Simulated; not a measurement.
# Sc2Si2Pd2, HSE06: a self-consistent calculation at fixed positions

Program: an electronic-structure code (development build), plane waves with its own PAW datasets. The cell is a known structure type with other elements put in, at an estimated volume. It was generated, and needn't be a real material.

## Input

Lengths are in Å, energies in eV and positions fractional. Keys for the starting density, mixing and convergence are left out.

```yaml
crystal:
  lattice:
    - [2.100142, 3.637551, 0.0]
    - [-2.100142, 3.637551, 0.0]
    - [0.0, 0.0, 6.674318]
  atoms:
    - { symbol: Sc, position: [0.0, 0.0, 0.0012] }
    - { symbol: Sc, position: [0.0, 0.0, 0.5012] }
    - { symbol: Si, position: [0.3333, 0.3334, 0.298] }
    - { symbol: Si, position: [0.6666, 0.6667, 0.798] }
    - { symbol: Pd, position: [0.3333, 0.3334, 0.7] }
    - { symbol: Pd, position: [0.6666, 0.6667, 0.2] }
kpoints:
  mp_grid: { grid: [3, 3, 2], shift: [0, 0, 0] }
magnetization:
  spin_polarized: false
scf:
  occupations: { method: fermi_dirac }
hamiltonian:
  pseudopotentials: { kind: paw }
  xc: hse06
basis:
  ecutwfc: 420
```

## Result

The hybrid ran on the mesh above. Its free energy and density were then corrected to a 5×5×3 mesh, by adding the change that a PBE run showed between the two meshes.

- Free energy: -19500.9585 eV per cell, -3250.1598 eV per atom (its zero depends on the PAW datasets)
- Valence electrons: 66
- k-points at the start of the run: 8
- Spin: not polarised

Electrons near each atom are the smooth valence density's integral over a sphere (radii in Å: Sc 1.40, Si 1.40, Pd 1.40). The spheres may overlap, only waves up to 11 Å⁻¹ are summed, and the values aren't ionic charges.

| Atom | Electrons |
|---|---|
| Sc 1 | 9.52 |
| Sc 2 | 9.52 |
| Si 3 | 3.50 |
| Si 4 | 3.50 |
| Pd 5 | 17.59 |
| Pd 6 | 17.59 |

Long-wave Fourier components of the smooth valence density, as the integral over the cell of the density times exp(-iG·r), in electrons:

| h k l | d, Å | Re | Im |
|---|---|---|---|
| 0 1 0 | 3.638 | -0.51 | 0.00 |
| 1 0 0 | 3.638 | -0.51 | 0.00 |
| 1 1 0 | 3.638 | -0.50 | 0.00 |
| 0 0 2 | 3.337 | -9.10 | -13.4 |
| 0 1 1 | 3.194 | 18.1 | 7.23 |
| 0 1 -1 | 3.194 | -18.1 | 7.24 |
| 1 0 1 | 3.194 | 18.1 | 7.24 |
| 1 0 -1 | 3.194 | -18.1 | 7.23 |
| 1 1 1 | 3.194 | -18.1 | -7.24 |
| 1 1 -1 | 3.194 | 18.1 | -7.24 |
| 0 1 2 | 2.459 | 18.5 | 5.22 |
| 0 1 -2 | 2.459 | 18.5 | -5.23 |
| 1 0 2 | 2.459 | 18.5 | 5.23 |
| 1 0 -2 | 2.459 | 18.5 | -5.22 |

This state isn't known to be the ground state.
